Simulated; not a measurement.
# Ta2O7SrLi2, PBEsol: a self-consistent calculation at fixed positions

Program: an electronic-structure code (development build), plane waves with its own PAW datasets. The cell is disordered. It was generated, and needn't be a real material.

## Input

Lengths are in Å, energies in eV and positions fractional. Keys for the starting density, mixing and convergence are left out.

```yaml
crystal:
  lattice:
    - [5.159372, -0.217754, -0.271604]
    - [-0.539489, 5.147694, -0.095167]
    - [-0.260951, 0.057556, 5.411225]
  atoms:
    - { symbol: Ta, position: [0.526042, 0.145906, 0.090485] }
    - { symbol: Ta, position: [0.146823, 0.050915, 0.646685] }
    - { symbol: O, position: [0.569727, 0.172407, 0.520014] }
    - { symbol: O, position: [0.86949, 0.963088, 0.954174] }
    - { symbol: O, position: [0.408767, 0.742275, 0.879078] }
    - { symbol: O, position: [0.137856, 0.495371, 0.641648] }
    - { symbol: O, position: [0.429341, 0.425155, 0.597546] }
    - { symbol: O, position: [0.617829, 0.949887, 0.733985] }
    - { symbol: Sr, position: [0.070528, 0.463906, 0.087522] }
    - { symbol: O, position: [0.865936, 0.316272, 0.462981] }
    - { symbol: Li, position: [0.79203, 0.627966, 0.664518] }
    - { symbol: Li, position: [0.442497, 0.769439, 0.412137] }
kpoints:
  mp_grid: { grid: [4, 4, 4], shift: [0.5, 0.5, 0.0] }
magnetization:
  spin_polarized: false
scf:
  occupations: { method: fermi_dirac, width: 0.1282 }
  lower_state_search: "off"
hamiltonian:
  pseudopotentials: { kind: paw }
  xc: pbesol
basis:
  ecutwfc: 420
```

## Result

- Free energy: -27417.1594 eV per cell, -2284.7633 eV per atom (its zero depends on the PAW datasets)
- Energy extrapolated to zero smearing: -27416.9464 eV per cell
- Valence electrons: 84
- k-points at the start of the run: 32
- Spin: not polarised

Electrons near each atom are the smooth valence density's integral over a sphere (radii in Å: Ta 1.40, O 0.95, Sr 1.40, Li 1.40). The spheres may overlap, only waves up to 11 Å⁻¹ are summed, and the values aren't ionic charges.

| Atom | Electrons |
|---|---|
| Ta 1 | 11.03 |
| Ta 2 | 11.02 |
| O 3 | 5.65 |
| O 4 | 5.55 |
| O 5 | 5.54 |
| O 6 | 5.59 |
| O 7 | 5.59 |
| O 8 | 5.61 |
| Sr 9 | 8.24 |
| O 10 | 5.59 |
| Li 11 | 3.48 |
| Li 12 | 3.29 |

Long-wave Fourier components of the smooth valence density, as its integral over the cell times exp(-iG·r), in electrons:

| h k l | d, Å | Re | Im |
|---|---|---|---|
| 0 0 1 | 5.389 | -4.20 | 16.9 |
| 0 1 0 | 5.121 | 7.23 | -12.5 |
| 1 0 0 | 5.090 | -6.23 | -3.61 |
| 1 -1 0 | 3.906 | -11.3 | 6.93 |
| 1 0 -1 | 3.905 | -5.42 | 1.97 |
| 0 1 -1 | 3.746 | 12.0 | 2.31 |
| 0 1 1 | 3.680 | -1.01 | 12.3 |
| 1 0 1 | 3.525 | 4.17 | 1.74 |
| 1 1 0 | 3.372 | -5.25 | 7.19 |
| 1 -1 -1 | 3.265 | 1.99 | -4.70 |
| 1 -1 1 | 3.069 | -7.04 | 12.9 |
| 1 1 -1 | 2.967 | -6.53 | 5.63 |
| 1 1 1 | 2.762 | -2.66 | 7.24 |
| 0 0 2 | 2.695 | 10.5 | -15.5 |

This state isn't known to be the ground state.
